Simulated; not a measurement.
# VRh2I, PBE: a self-consistent calculation at fixed positions

Program: an electronic-structure code (development build), plane waves with its own PAW datasets. The cell is a known structure type with other elements put in, then strained and with its atoms displaced. It was generated, and needn't be a real material.

## Input

Lengths are in Å, energies in eV and positions fractional. Keys for the starting density, mixing and convergence are left out.

```yaml
crystal:
  lattice:
    - [0.008087, 3.215359, 3.289039]
    - [3.240022, -0.003533, 3.300659]
    - [3.232682, 3.219638, 0.003808]
  atoms:
    - { symbol: V, position: [0.481852, 0.487972, 0.465214] }
    - { symbol: Rh, position: [0.163, 0.197092, 0.334714] }
    - { symbol: Rh, position: [0.778106, 0.719112, 0.720095] }
    - { symbol: I, position: [0.004005, 0.004359, 0.022197] }
kpoints:
  mp_grid: { grid: [5, 5, 5], shift: [0.0, 0.5, 0.5] }
magnetization:
  spin_polarized: false
scf:
  occupations: { method: fermi_dirac }
  lower_state_search: "off"
hamiltonian:
  pseudopotentials: { kind: paw }
  xc: pbe
basis:
  ecutwfc: 420
```

## Result

- Free energy: -23228.7957 eV per cell, -5807.1989 eV per atom (its zero depends on the PAW datasets)
- Energy extrapolated to zero smearing: -23228.6823 eV per cell
- Valence electrons: 64
- k-points at the start of the run: 63
- Spin: not polarised

Electrons near each atom are the smooth valence density's integral over a sphere (radii in Å: V 1.40, Rh 1.40, I 1.40). The spheres may overlap, only waves up to 11 Å⁻¹ are summed, and the values aren't ionic charges.

| Atom | Electrons |
|---|---|
| V 1 | 12.03 |
| Rh 2 | 16.42 |
| Rh 3 | 16.33 |
| I 4 | 15.27 |

Long-wave Fourier components of the smooth valence density, as its integral over the cell times exp(-iG·r), in electrons:

| h k l | d, Å | Re | Im |
|---|---|---|---|
| 0 1 0 | 3.759 | 3.95 | -0.57 |
| 1 1 1 | 3.753 | 1.08 | -6.52 |
| 0 0 1 | 3.748 | -6.37 | -2.19 |
| 1 0 0 | 3.741 | 11.0 | 0.27 |
| 1 1 0 | 3.293 | 0.57 | -8.03 |
| 0 1 1 | 3.232 | -2.89 | -1.22 |
| 1 0 1 | 3.219 | -4.03 | 0.84 |
| 1 2 1 | 2.312 | 27.3 | 9.80 |
| 0 1 -1 | 2.305 | 27.7 | 6.18 |
| 1 0 -1 | 2.301 | 25.6 | 4.45 |
| 2 1 1 | 2.299 | 26.4 | 8.25 |
| 1 1 2 | 2.281 | 27.9 | 3.01 |
| 1 -1 0 | 2.281 | 29.4 | -0.95 |
| 1 2 0 | 1.982 | -3.87 | -6.15 |

This state isn't known to be the ground state.
